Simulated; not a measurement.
# Cs3GaF6, a composed functional: a self-consistent calculation at fixed positions

Program: an electronic-structure code (development build), plane waves with its own PAW datasets. The cell is a known structure type with other elements put in, at an estimated volume, with no exact symmetry. It was generated, and needn't be a real material.

## Input

Lengths are in Å, energies in eV and positions fractional. Keys for the starting density, mixing and convergence are left out.

```yaml
crystal:
  lattice:
    - [-0.00099531, 4.74408578, 4.7426673]
    - [4.73915092, 0.00414516, 4.73752584]
    - [4.74609727, 4.74588966, -0.00280019]
  atoms:
    - { symbol: Cs, position: [0.736117, 0.762775, 0.765072] }
    - { symbol: Cs, position: [0.214422, 0.290488, 0.228296] }
    - { symbol: Cs, position: [0.996612, 0.023491, 0.989963] }
    - { symbol: Ga, position: [0.496444, 0.520522, 0.488583] }
    - { symbol: F, position: [0.282175, 0.673259, 0.728196] }
    - { symbol: F, position: [0.677581, 0.253266, 0.707067] }
    - { symbol: F, position: [0.695396, 0.361262, 0.290984] }
    - { symbol: F, position: [0.336958, 0.692631, 0.25351] }
    - { symbol: F, position: [0.67292, 0.695476, 0.302558] }
    - { symbol: F, position: [0.2966, 0.296583, 0.697602] }
kpoints:
  mp_grid: { grid: [4, 4, 4], shift: [0.0, 0.0, 0.0] }
magnetization:
  spin_polarized: false
scf:
  occupations: { method: fermi_dirac }
  lower_state_search: "off"
hamiltonian:
  pseudopotentials: { kind: paw }
  xc: { exchange: rpbe, correlation: pbe }
basis:
  ecutwfc: 420
```

## Result

- Free energy: -25701.1684 eV per cell, -2570.1168 eV per atom (its zero depends on the PAW datasets)
- Energy extrapolated to zero smearing: -25701.1684 eV per cell
- Valence electrons: 82
- k-points at the start of the run: 36
- Spin: not polarised

Electrons near each atom are the smooth valence density's integral over a sphere (radii in Å: Cs 1.40, Ga 1.40, F 0.96). The spheres may overlap, only waves up to 11 Å⁻¹ are summed, and the values aren't ionic charges.

| Atom | Electrons |
|---|---|
| Cs 1 | 6.72 |
| Cs 2 | 6.71 |
| Cs 3 | 6.72 |
| Ga 4 | 14.36 |
| F 5 | 6.73 |
| F 6 | 6.73 |
| F 7 | 6.84 |
| F 8 | 6.74 |
| F 9 | 6.85 |
| F 10 | 6.72 |

Long-wave Fourier components of the smooth valence density, as its integral over the cell times exp(-iG·r), in electrons:

| h k l | d, Å | Re | Im |
|---|---|---|---|
| 0 0 1 | 5.481 | -12.3 | -0.41 |
| 1 0 0 | 5.478 | -19.1 | -0.45 |
| 1 1 1 | 5.476 | -23.2 | -1.47 |
| 0 1 0 | 5.470 | -20.0 | 0.89 |
| 0 1 1 | 4.743 | 21.7 | 6.19 |
| 1 0 1 | 4.743 | 21.0 | 0.11 |
| 1 1 0 | 4.742 | 19.9 | -1.79 |
| 1 0 -1 | 3.356 | 12.1 | -3.70 |
| 1 1 2 | 3.356 | 14.1 | -0.16 |
| 2 1 1 | 3.354 | 16.7 | -2.59 |
| 0 1 -1 | 3.352 | 10.3 | -5.25 |
| 1 -1 0 | 3.352 | 15.1 | 5.76 |
| 1 2 1 | 3.350 | 16.4 | 0.97 |
| 0 1 2 | 2.862 | -2.56 | -2.70 |

This state isn't known to be the ground state.
